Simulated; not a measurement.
# Ca3Li3Pb3, ωPBEh: a self-consistent calculation at fixed positions

Program: an electronic-structure code (development build), plane waves with its own PAW datasets. The cell is strained, with displaced atoms. It was generated, and needn't be a real material.

## Input

Lengths are in Å, energies in eV and positions fractional. Keys for the starting density, mixing and convergence are left out.

```yaml
crystal:
  lattice:
    - [2.618641, 4.310092, -0.073197]
    - [-2.454892, 4.215551, -0.066265]
    - [-0.015445, -0.179383, 10.826053]
  atoms:
    - { symbol: Ca, position: [0.92831, 0.080256, 0.323668] }
    - { symbol: Ca, position: [0.978153, 0.002628, 0.649537] }
    - { symbol: Ca, position: [0.956294, 0.01284, 0.005914] }
    - { symbol: Li, position: [0.648486, 0.678723, 0.226299] }
    - { symbol: Li, position: [0.745945, 0.605648, 0.785892] }
    - { symbol: Li, position: [0.362342, 0.274042, 0.50031] }
    - { symbol: Pb, position: [0.37916, 0.290266, 0.1614] }
    - { symbol: Pb, position: [0.362559, 0.355725, 0.858522] }
    - { symbol: Pb, position: [0.630797, 0.70676, 0.501187] }
kpoints:
  mp_grid: { grid: [3, 3, 1], shift: [0, 0, 0] }
magnetization:
  spin_polarized: false
scf:
  occupations: { method: gaussian, width: 0.039 }
hamiltonian:
  pseudopotentials: { kind: paw }
  xc: wpbeh
basis:
  ecutwfc: 420
```

## Result

The hybrid ran on the mesh above. Its free energy and density were then corrected to a 4×4×2 mesh, by adding the change that a PBE run showed between the two meshes.

- Free energy: -41766.7190 eV per cell, -4640.7466 eV per atom (its zero depends on the PAW datasets)
- Valence electrons: 81
- k-points at the start of the run: 5
- Spin: not polarised

Electrons near each atom are the smooth valence density's integral over a sphere (radii in Å: Ca 1.40, Li 1.40, Pb 1.40). The spheres may overlap, only waves up to 11 Å⁻¹ are summed, and the values aren't ionic charges.

| Atom | Electrons |
|---|---|
| Ca 1 | 8.43 |
| Ca 2 | 8.38 |
| Ca 3 | 8.40 |
| Li 4 | 2.71 |
| Li 5 | 2.64 |
| Li 6 | 2.78 |
| Pb 7 | 12.17 |
| Pb 8 | 12.10 |
| Pb 9 | 12.22 |

Long-wave Fourier components of the smooth valence density, as its integral over the cell times exp(-iG·r), in electrons:

| h k l | d, Å | Re | Im |
|---|---|---|---|
| 0 0 1 | 10.822 | -0.05 | -2.09 |
| 0 0 2 | 5.411 | 2.70 | -0.75 |
| 1 0 0 | 4.431 | -3.50 | 1.19 |
| 0 1 0 | 4.287 | 5.85 | -10.9 |
| 1 1 0 | 4.259 | 5.06 | 9.80 |
| 1 0 -1 | 4.128 | -1.62 | -15.2 |
| 1 0 1 | 4.074 | 1.59 | -11.1 |
| 1 1 -1 | 4.008 | 3.31 | 16.1 |
| 0 1 -1 | 4.006 | 1.87 | -12.0 |
| 0 1 1 | 3.965 | -6.84 | -18.7 |
| 1 1 1 | 3.919 | 0.75 | 18.4 |
| 0 0 3 | 3.607 | -11.5 | 6.16 |
| 1 0 -2 | 3.460 | -0.94 | 6.49 |
| 1 1 -2 | 3.401 | -0.77 | -7.07 |

This state isn't known to be the ground state.
